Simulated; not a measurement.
# Tl2K2F8Pb, a composed functional: a self-consistent calculation at fixed positions

Program: an electronic-structure code (development build), plane waves with its own PAW datasets. The cell is a known structure type with other elements put in, at an estimated volume. It was generated, and needn't be a real material.

## Input

Lengths are in Å, energies in eV and positions fractional. Keys for the starting density, mixing and convergence are left out.

```yaml
crystal:
  lattice:
    - [5.842458, 0.0, 0.0]
    - [-2.921229, 5.059719, 0.0]
    - [-2.921229, 1.686569, 7.318688]
  atoms:
    - { symbol: Tl, position: [0.407, 0.593, 0.221] }
    - { symbol: Tl, position: [0.593, 0.407, 0.779] }
    - { symbol: K, position: [0.206, 0.794, 0.618] }
    - { symbol: K, position: [0.794, 0.206, 0.382] }
    - { symbol: F, position: [0.33, 0.67, 0.99] }
    - { symbol: F, position: [0.67, 0.33, 0.01] }
    - { symbol: Pb, position: [0.0, 0.0, 0.0] }
    - { symbol: F, position: [0.277, 0.723, 0.293] }
    - { symbol: F, position: [0.277, 0.261, 0.293] }
    - { symbol: F, position: [0.739, 0.723, 0.293] }
    - { symbol: F, position: [0.723, 0.277, 0.707] }
    - { symbol: F, position: [0.261, 0.277, 0.707] }
    - { symbol: F, position: [0.723, 0.739, 0.707] }
kpoints:
  mp_grid: { grid: [4, 4, 3], shift: [0.0, 0.0, 0.0] }
magnetization:
  spin_polarized: false
scf:
  occupations: { method: fermi_dirac }
  lower_state_search: "off"
hamiltonian:
  pseudopotentials: { kind: paw }
  xc: { exchange: { slater: 0.53, b88: 0.47 }, correlation: pbesol }
basis:
  ecutwfc: 420
```

## Result

- Free energy: -43652.2192 eV per cell, -3357.8630 eV per atom (its zero depends on the PAW datasets)
- Energy extrapolated to zero smearing: -43652.1920 eV per cell
- Valence electrons: 114
- k-points at the start of the run: 17
- Spin: not polarised

Electrons near each atom are the smooth valence density's integral over a sphere (radii in Å: Tl 1.40, K 1.40, F 0.96, Pb 1.40). The spheres may overlap, only waves up to 11 Å⁻¹ are summed, and the values aren't ionic charges.

| Atom | Electrons |
|---|---|
| Tl 1 | 15.37 |
| Tl 2 | 15.37 |
| K 3 | 7.81 |
| K 4 | 7.81 |
| F 5 | 6.93 |
| F 6 | 6.93 |
| Pb 7 | 11.81 |
| F 8 | 7.01 |
| F 9 | 7.01 |
| F 10 | 7.01 |
| F 11 | 7.01 |
| F 12 | 7.01 |
| F 13 | 7.01 |

Long-wave Fourier components of the smooth valence density, as its integral over the cell times exp(-iG·r), in electrons:

| h k l | d, Å | Re | Im |
|---|---|---|---|
| 0 0 1 | 7.319 | 7.61 | 0.00 |
| 0 1 0 | 4.931 | -13.5 | 0.00 |
| 1 0 0 | 4.931 | -13.5 | 0.00 |
| 1 -1 -1 | 4.931 | -13.5 | 0.00 |
| 0 1 1 | 4.595 | 12.8 | 0.00 |
| 1 0 -1 | 4.595 | 12.8 | 0.00 |
| 1 -1 0 | 4.595 | 12.8 | 0.00 |
| 0 1 -1 | 3.720 | -12.3 | 0.00 |
| 1 0 1 | 3.720 | -12.3 | 0.00 |
| 1 -1 -2 | 3.720 | -12.3 | 0.00 |
| 0 0 2 | 3.659 | -24.1 | 0.00 |
| 0 1 2 | 3.316 | 25.0 | 0.00 |
| 1 0 -2 | 3.316 | 25.0 | 0.00 |
| 1 -1 1 | 3.316 | 25.0 | 0.00 |

This state isn't known to be the ground state.
